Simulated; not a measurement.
# Te6Pr2KO3Ta, r2SCAN: a self-consistent calculation at fixed positions

Program: an electronic-structure code (development build), plane waves with its own PAW datasets. The cell is a stack of two films. It was generated, and needn't be a real material.

## Input

Lengths are in Å, energies in eV and positions fractional. Keys for the starting density, mixing and convergence are left out.

```yaml
crystal:
  lattice:
    - [4.213982, 0.114299, -0.05417]
    - [-0.114244, -4.330911, 0.009595]
    - [-0.235487, -0.041732, 18.266557]
  atoms:
    - { symbol: Te, position: [0.037667, 0.525134, 0.275405] }
    - { symbol: Te, position: [0.534281, 0.024149, 0.123701] }
    - { symbol: Te, position: [0.5472, 0.010333, 0.710555] }
    - { symbol: Te, position: [0.002436, 0.026664, 0.485357] }
    - { symbol: Pr, position: [0.024277, 0.52965, 0.077718] }
    - { symbol: Pr, position: [0.523268, 0.015448, 0.328229] }
    - { symbol: Te, position: [0.508232, 0.504379, 0.484007] }
    - { symbol: Te, position: [0.013289, 0.546257, 0.697876] }
    - { symbol: K, position: [0.937599, 0.028103, 0.931553] }
    - { symbol: O, position: [0.473733, 0.04268, 0.832141] }
    - { symbol: O, position: [0.953869, 0.531231, 0.829129] }
    - { symbol: O, position: [0.451138, 0.535846, 0.930272] }
    - { symbol: Ta, position: [0.438554, 0.540851, 0.831799] }
kpoints:
  mp_grid: { grid: [4, 4, 1], shift: [0.5, 0.5, 0.0] }
magnetization:
  spin_polarized: false
scf:
  occupations: { method: fermi_dirac, width: 0.0766 }
  lower_state_search: standard
hamiltonian:
  pseudopotentials: { kind: paw }
  xc: r2scan
basis:
  ecutwfc: 500
```

## Result

- Free energy: -69064.1025 eV per cell, -5312.6233 eV per atom (its zero depends on the PAW datasets)
- Energy extrapolated to zero smearing: -69063.7988 eV per cell
- Valence electrons: 162
- k-points at the start of the run: 8
- Spin: not polarised

Electrons near each atom are the smooth valence density's integral over a sphere (radii in Å: Te 1.40, Pr 1.40, K 1.40, O 0.95, Ta 1.40). The spheres may overlap, only waves up to 11 Å⁻¹ are summed, and the values aren't ionic charges.

| Atom | Electrons |
|---|---|
| Te 1 | 14.25 |
| Te 2 | 14.25 |
| Te 3 | 14.10 |
| Te 4 | 14.07 |
| Pr 5 | 10.41 |
| Pr 6 | 10.34 |
| Te 7 | 14.07 |
| Te 8 | 14.09 |
| K 9 | 7.87 |
| O 10 | 5.71 |
| O 11 | 5.73 |
| O 12 | 5.74 |
| Ta 13 | 11.55 |

Long-wave Fourier components of the smooth valence density, as its integral over the cell times exp(-iG·r), in electrons:

| h k l | d, Å | Re | Im |
|---|---|---|---|
| 0 0 1 | 18.262 | -0.93 | 11.1 |
| 0 0 2 | 9.131 | -12.7 | 10.1 |
| 0 0 3 | 6.087 | -16.1 | -20.6 |
| 0 0 4 | 4.566 | 12.5 | 1.81 |
| 0 1 0 | 4.326 | -7.02 | 3.74 |
| 0 1 1 | 4.213 | -6.14 | -4.35 |
| 1 0 0 | 4.208 | -6.86 | 0.77 |
| 0 1 -1 | 4.206 | 1.17 | 7.82 |
| 1 0 -1 | 4.124 | -2.95 | 5.56 |
| 1 0 1 | 4.078 | -4.81 | -7.17 |
| 0 1 2 | 3.915 | 6.21 | -12.5 |
| 0 1 -2 | 3.904 | 6.45 | 2.58 |
| 1 0 -2 | 3.860 | -1.59 | 7.05 |
| 1 0 2 | 3.785 | 6.01 | -4.14 |

This state isn't known to be the ground state.
